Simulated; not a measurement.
# K2NiO2, HSE06: a self-consistent calculation at fixed positions

Program: an electronic-structure code (development build), plane waves with its own PAW datasets. The cell is strained, with displaced atoms. It was generated, and needn't be a real material.

## Input

Lengths are in Å, energies in eV and positions fractional. Keys for the starting density, mixing and convergence are left out.

```yaml
crystal:
  lattice:
    - [0.040551, 3.972198, 0.026728]
    - [3.939499, 0.040551, -0.058243]
    - [2.08461, 1.962969, -6.484801]
  atoms:
    - { symbol: K, position: [0.668136, 0.658181, 0.702822], spin: 0.0 }
    - { symbol: K, position: [0.337515, 0.347256, 0.316151], spin: 0.0 }
    - { symbol: Ni, position: [0.052983, 0.001696, 0.988992], spin: 2.0 }
    - { symbol: O, position: [0.869409, 0.898031, 0.258023], spin: 0.0 }
    - { symbol: O, position: [0.129154, 0.154825, 0.748228], spin: 0.0 }
kpoints:
  mp_grid: { grid: [5, 5, 3], shift: [0, 0, 0] }
magnetization:
  spin_polarized: true
scf:
  occupations: { method: fermi_dirac }
hamiltonian:
  pseudopotentials: { kind: paw }
  xc: hse06
basis:
  ecutwfc: 420
```

## Result

- Free energy: -10050.4742 eV per cell, -2010.0948 eV per atom (its zero depends on the PAW datasets)
- Energy extrapolated to zero smearing: -10050.4742 eV per cell
- Valence electrons: 48
- k-points at the start of the run: 38
- Spin: collinear
- Total spin moment of the cell: about 2.0 μB

Electrons near each atom are the smooth valence density's integral over a sphere (radii in Å: K 1.40, Ni 1.38, O 0.95). The spheres may overlap, only waves up to 11 Å⁻¹ are summed, and the values aren't ionic charges. The spin moments are the program's own, from other spheres that don't overlap.

| Atom | Electrons | Spin moment, μB |
|---|---|---|
| K 1 | 7.86 | 0.00 |
| K 2 | 7.86 | 0.00 |
| Ni 3 | 18.92 | 1.34 |
| O 4 | 5.64 | 0.24 |
| O 5 | 5.83 | 0.26 |

Long-wave Fourier components of the smooth valence density, as its integral over the cell times exp(-iG·r), in electrons:

| h k l | d, Å | Re | Im |
|---|---|---|---|
| 0 0 1 | 6.466 | 11.0 | 1.40 |
| 1 0 0 | 3.811 | 14.9 | -4.69 |
| 0 1 1 | 3.798 | 14.9 | 0.06 |
| 1 0 1 | 3.782 | 14.0 | -3.39 |
| 0 1 0 | 3.736 | 15.0 | -1.21 |
| 0 0 2 | 3.233 | -3.98 | 3.33 |
| 0 1 2 | 2.951 | 16.3 | 1.75 |
| 1 0 -1 | 2.941 | 15.3 | -4.98 |
| 1 0 2 | 2.901 | 15.7 | -3.61 |
| 0 1 -1 | 2.865 | 16.1 | 0.30 |
| 1 1 1 | 2.826 | 30.6 | -5.99 |
| 1 -1 0 | 2.768 | 30.0 | -2.61 |
| 1 1 2 | 2.600 | 9.74 | -2.12 |
| 1 1 0 | 2.579 | 7.43 | -3.99 |

This state isn't known to be the ground state.
